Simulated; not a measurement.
# B4La2Ni5, PBE: a self-consistent calculation at fixed positions

Program: an electronic-structure code (development build), plane waves with its own PAW datasets. The cell is strained, with displaced atoms. It was generated, and needn't be a real material.

## Input

Lengths are in Å, energies in eV and positions fractional. Keys for the starting density, mixing and convergence are left out.

```yaml
crystal:
  lattice:
    - [-0.001838, 5.270775, -0.03136]
    - [4.962874, -2.637131, 0.040784]
    - [0.9636, 2.668766, -5.597512]
  atoms:
    - { symbol: B, position: [0.383525, 0.60914, 0.831909] }
    - { symbol: B, position: [0.615075, 0.390066, 0.152284] }
    - { symbol: La, position: [0.069873, 0.79505, 0.653532] }
    - { symbol: La, position: [0.923376, 0.194259, 0.349075] }
    - { symbol: Ni, position: [0.454806, 0.281081, 0.872305] }
    - { symbol: Ni, position: [0.05946, 0.724566, 0.126228] }
    - { symbol: Ni, position: [0.542927, 0.720454, 0.125386] }
    - { symbol: Ni, position: [0.950858, 0.272236, 0.869252] }
    - { symbol: Ni, position: [0.511744, 0.502273, 0.491511] }
    - { symbol: B, position: [0.463884, 0.060305, 0.138788] }
    - { symbol: B, position: [0.542337, 0.9408, 0.857981] }
kpoints:
  mp_grid: { grid: [4, 4, 3], shift: [0.0, 0.0, 0.5] }
magnetization:
  spin_polarized: false
scf:
  occupations: { method: fermi_dirac }
  lower_state_search: "off"
hamiltonian:
  pseudopotentials: { kind: paw }
  xc: pbe
basis:
  ecutwfc: 420
```

## Result

- Free energy: -42327.5879 eV per cell, -3847.9625 eV per atom (its zero depends on the PAW datasets)
- Energy extrapolated to zero smearing: -42327.4996 eV per cell
- Valence electrons: 124
- k-points at the start of the run: 26
- Spin: not polarised

Electrons near each atom are the smooth valence density's integral over a sphere (radii in Å: B 1.15, La 1.40, Ni 1.38). The spheres may overlap, only waves up to 11 Å⁻¹ are summed, and the values aren't ionic charges.

| Atom | Electrons |
|---|---|
| B 1 | 3.09 |
| B 2 | 3.11 |
| La 3 | 8.28 |
| La 4 | 8.27 |
| Ni 5 | 17.97 |
| Ni 6 | 17.98 |
| Ni 7 | 17.97 |
| Ni 8 | 17.99 |
| Ni 9 | 17.80 |
| B 10 | 3.25 |
| B 11 | 3.24 |

Long-wave Fourier components of the smooth valence density, as its integral over the cell times exp(-iG·r), in electrons:

| h k l | d, Å | Re | Im |
|---|---|---|---|
| 0 0 1 | 5.586 | 25.9 | -0.15 |
| 0 1 0 | 4.894 | -21.8 | 0.35 |
| 1 0 1 | 4.423 | 8.81 | -0.73 |
| 1 -1 0 | 4.397 | 10.4 | -0.06 |
| 1 -1 1 | 4.190 | -11.6 | 1.14 |
| 1 0 0 | 4.153 | -11.8 | 0.29 |
| 0 1 1 | 4.026 | 37.3 | 0.61 |
| 0 1 -1 | 3.412 | -23.9 | -0.41 |
| 1 0 2 | 3.038 | -19.4 | 0.02 |
| 1 -1 -1 | 3.007 | -17.2 | 0.91 |
| 1 -1 2 | 2.814 | 4.20 | 1.49 |
| 0 0 2 | 2.793 | 7.22 | 1.27 |
| 1 1 1 | 2.786 | -18.2 | -0.15 |
| 1 0 -1 | 2.785 | 4.23 | -2.81 |

This state isn't known to be the ground state.
